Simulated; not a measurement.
# Os4Th2, HSE06: a self-consistent calculation at fixed positions

Program: an electronic-structure code (development build), plane waves with its own PAW datasets. The cell is strained, with displaced atoms. It was generated, and needn't be a real material.

## Input

Lengths are in Å, energies in eV and positions fractional. Keys for the starting density, mixing and convergence are left out.

```yaml
crystal:
  lattice:
    - [-0.094306, 3.977456, 3.865241]
    - [3.81894, -0.005695, 3.77663]
    - [3.751432, 3.821337, 0.061813]
  atoms:
    - { symbol: Os, position: [0.593427, 0.627897, 0.618312] }
    - { symbol: Os, position: [0.189214, 0.55478, 0.623264] }
    - { symbol: Os, position: [0.602379, 0.715402, 0.128341] }
    - { symbol: Os, position: [0.572313, 0.069202, 0.66827] }
    - { symbol: Th, position: [0.008377, 0.961881, 0.03181] }
    - { symbol: Th, position: [0.290319, 0.267592, 0.243929] }
kpoints:
  mp_grid: { grid: [2, 3, 3], shift: [0, 0, 0] }
magnetization:
  spin_polarized: false
scf:
  occupations: { method: fermi_dirac, width: 0.0195 }
hamiltonian:
  pseudopotentials: { kind: paw }
  xc: hse06
basis:
  ecutwfc: 420
```

## Result

The hybrid ran on the mesh above. Its free energy and density were then corrected to a 4×4×4 mesh, by adding the change that a PBE run showed between the two meshes.

- Free energy: -72013.4449 eV per cell, -12002.2408 eV per atom (its zero depends on the PAW datasets)
- Valence electrons: 88
- k-points at the start of the run: 10
- Spin: not polarised

Electrons near each atom are the smooth valence density's integral over a sphere (radii in Å: Os 1.40, Th 1.40). The spheres may overlap, only waves up to 11 Å⁻¹ are summed, and the values aren't ionic charges.

| Atom | Electrons |
|---|---|
| Os 1 | 15.34 |
| Os 2 | 15.26 |
| Os 3 | 15.50 |
| Os 4 | 15.48 |
| Th 5 | 8.76 |
| Th 6 | 8.83 |

Long-wave Fourier components of the smooth valence density, as its integral over the cell times exp(-iG·r), in electrons:

| h k l | d, Å | Re | Im |
|---|---|---|---|
| 1 0 0 | 4.564 | -21.5 | 0.92 |
| 0 1 0 | 4.426 | -5.63 | 14.5 |
| 1 1 1 | 4.419 | -8.51 | -7.64 |
| 0 0 1 | 4.326 | -8.21 | 10.3 |
| 1 0 1 | 3.897 | 6.29 | -0.81 |
| 0 1 1 | 3.830 | 10.6 | -0.17 |
| 1 1 0 | 3.788 | -9.83 | 1.81 |
| 1 -1 0 | 2.790 | 6.78 | 12.5 |
| 2 1 1 | 2.771 | 4.34 | 0.58 |
| 1 0 -1 | 2.701 | 4.89 | 7.38 |
| 1 2 1 | 2.685 | 3.01 | -10.8 |
| 1 1 2 | 2.676 | 6.55 | 1.74 |
| 0 1 -1 | 2.665 | 7.17 | 3.13 |
| 2 0 1 | 2.396 | 11.4 | 7.98 |

This state isn't known to be the ground state.
